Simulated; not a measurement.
# Gd4S2O4, PBE: a self-consistent calculation at fixed positions

Program: an electronic-structure code (development build), plane waves with its own PAW datasets. The cell is a known structure type with other elements put in, at an estimated volume. It was generated, and needn't be a real material.

## Input

Lengths are in Å, energies in eV and positions fractional. Keys for the starting density, mixing and convergence are left out.

```yaml
crystal:
  lattice:
    - [1.95421663, 3.38479979, 0.0]
    - [-3.90843326, 6.76959958, 0.0]
    - [0.0, 0.0, 6.81130393]
  atoms:
    - { symbol: Gd, position: [0.3333, 0.1667, 0.2818] }
    - { symbol: Gd, position: [0.3333, 0.6667, 0.2818] }
    - { symbol: Gd, position: [0.6667, 0.3333, 0.7182] }
    - { symbol: Gd, position: [0.6667, 0.8333, 0.7182] }
    - { symbol: S, position: [0.0, 0.0, 0.0] }
    - { symbol: S, position: [0.0, 0.5, 0.0] }
    - { symbol: O, position: [0.3333, 0.1667, 0.629] }
    - { symbol: O, position: [0.3333, 0.6667, 0.629] }
    - { symbol: O, position: [0.6667, 0.3333, 0.371] }
    - { symbol: O, position: [0.6667, 0.8333, 0.371] }
kpoints:
  mp_grid: { grid: [5, 3, 3], shift: [0.5, 0.5, 0.5] }
magnetization:
  spin_polarized: true
scf:
  occupations: { method: fermi_dirac }
hamiltonian:
  pseudopotentials: { kind: paw }
  xc: pbe
total_charge: -2
basis:
  ecutwfc: 420
```

## Result

- Free energy: -41398.4766 eV per cell, -4139.8477 eV per atom (its zero depends on the PAW datasets)
- Energy extrapolated to zero smearing: -41398.3491 eV per cell
- Valence electrons: 110
- k-points at the start of the run: 23
- Spin: collinear
- Total spin moment of the cell: about 26.1 μB

Electrons near each atom are the smooth valence density's integral over a sphere (radii in Å: Gd 1.40, S 1.32, O 0.95). The spheres may overlap, only waves up to 11 Å⁻¹ are summed, and the values aren't ionic charges. The spin moments are the program's own, from other spheres that don't overlap.

| Atom | Electrons | Spin moment, μB |
|---|---|---|
| Gd 1 | 15.93 | 6.52 |
| Gd 2 | 15.93 | 6.52 |
| Gd 3 | 15.93 | 6.52 |
| Gd 4 | 15.93 | 6.52 |
| S 5 | 5.49 | -0.02 |
| S 6 | 5.49 | -0.02 |
| O 7 | 5.72 | -0.03 |
| O 8 | 5.72 | -0.03 |
| O 9 | 5.72 | -0.03 |
| O 10 | 5.72 | -0.03 |

Long-wave Fourier components of the smooth valence density, as its integral over the cell times exp(-iG·r), in electrons:

| h k l | d, Å | Re | Im |
|---|---|---|---|
| 0 0 1 | 6.811 | -18.0 | 0.00 |
| 0 0 2 | 3.406 | -37.2 | 0.00 |
| 0 2 0 | 3.385 | -26.4 | 0.00 |
| 1 0 0 | 3.385 | -26.3 | 0.00 |
| 1 2 0 | 3.385 | -26.3 | 0.00 |
| 0 2 1 | 3.031 | -8.37 | 0.00 |
| 0 2 -1 | 3.031 | 40.5 | 0.00 |
| 1 0 1 | 3.031 | -8.40 | 0.00 |
| 1 0 -1 | 3.031 | 40.5 | 0.00 |
| 1 2 1 | 3.031 | 40.5 | 0.00 |
| 1 2 -1 | 3.031 | -8.40 | 0.00 |
| 0 2 2 | 2.401 | 17.4 | 0.00 |
| 0 2 -2 | 2.401 | 20.9 | 0.00 |
| 1 0 2 | 2.401 | 17.3 | 0.00 |

This state isn't known to be the ground state.
